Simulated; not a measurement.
# Eu4Ag4, r2SCAN: a self-consistent calculation at fixed positions

Program: an electronic-structure code (development build), plane waves with its own PAW datasets. The cell matches entry 1509312 of the Crystallography Open Database, at 1.048 times its volume per atom.

## Input

Lengths are in Å, energies in eV and positions fractional. Keys for the starting density, mixing and convergence are left out.

```yaml
crystal:
  lattice:
    - [8.162892, 0.0, 0.0]
    - [0.0, 4.838623, 0.0]
    - [0.0, 0.0, 6.356025]
  atoms:
    - { symbol: Eu, position: [0.179, 0.25, 0.135] }
    - { symbol: Eu, position: [0.321, 0.75, 0.635] }
    - { symbol: Eu, position: [0.679, 0.25, 0.365] }
    - { symbol: Eu, position: [0.821, 0.75, 0.865] }
    - { symbol: Ag, position: [0.056, 0.25, 0.62] }
    - { symbol: Ag, position: [0.444, 0.75, 0.12] }
    - { symbol: Ag, position: [0.556, 0.25, 0.88] }
    - { symbol: Ag, position: [0.944, 0.75, 0.38] }
kpoints:
  mp_grid: { grid: [3, 4, 3], shift: [0.5, 0.0, 0.5] }
magnetization:
  spin_polarized: false
scf:
  occupations: { method: gaussian, width: 0.1602 }
  lower_state_search: standard
hamiltonian:
  pseudopotentials: { kind: paw }
  xc: r2scan
basis:
  ecutwfc: 500
```

## Result

- Free energy: -65508.0427 eV per cell, -8188.5053 eV per atom (its zero depends on the PAW datasets)
- Energy extrapolated to zero smearing: -65507.8769 eV per cell
- Valence electrons: 144
- k-points at the start of the run: 19 (the crystal's symmetry wasn't imposed)
- Spin: not polarised

Electrons near each atom are the smooth valence density's integral over a sphere (radii in Å: Eu 1.40, Ag 1.40). The spheres may overlap, only waves up to 11 Å⁻¹ are summed, and the values aren't ionic charges.

| Atom | Electrons |
|---|---|
| Eu 1 | 14.61 |
| Eu 2 | 14.61 |
| Eu 3 | 14.61 |
| Eu 4 | 14.61 |
| Ag 5 | 18.06 |
| Ag 6 | 18.06 |
| Ag 7 | 18.06 |
| Ag 8 | 18.06 |

Long-wave Fourier components of the smooth valence density, as its integral over the cell times exp(-iG·r), in electrons:

| h k l | d, Å | Re | Im |
|---|---|---|---|
| 1 0 1 | 5.015 | -29.4 | 0.00 |
| 1 0 -1 | 5.015 | -29.4 | 0.00 |
| 2 0 0 | 4.081 | 16.0 | 0.00 |
| 0 1 1 | 3.850 | 5.69 | 0.00 |
| 0 1 -1 | 3.850 | -5.70 | 0.00 |
| 1 1 1 | 3.482 | -11.7 | 0.00 |
| 1 1 -1 | 3.482 | -11.7 | 0.00 |
| 1 -1 1 | 3.482 | 11.7 | 0.00 |
| 1 -1 -1 | 3.482 | 11.7 | 0.00 |
| 2 0 1 | 3.434 | -0.39 | 0.00 |
| 2 0 -1 | 3.434 | 0.39 | 0.00 |
| 0 0 2 | 3.178 | -1.92 | 0.00 |
| 2 1 0 | 3.120 | -64.6 | 0.00 |
| 2 -1 0 | 3.120 | 64.6 | 0.00 |

This state isn't known to be the ground state.
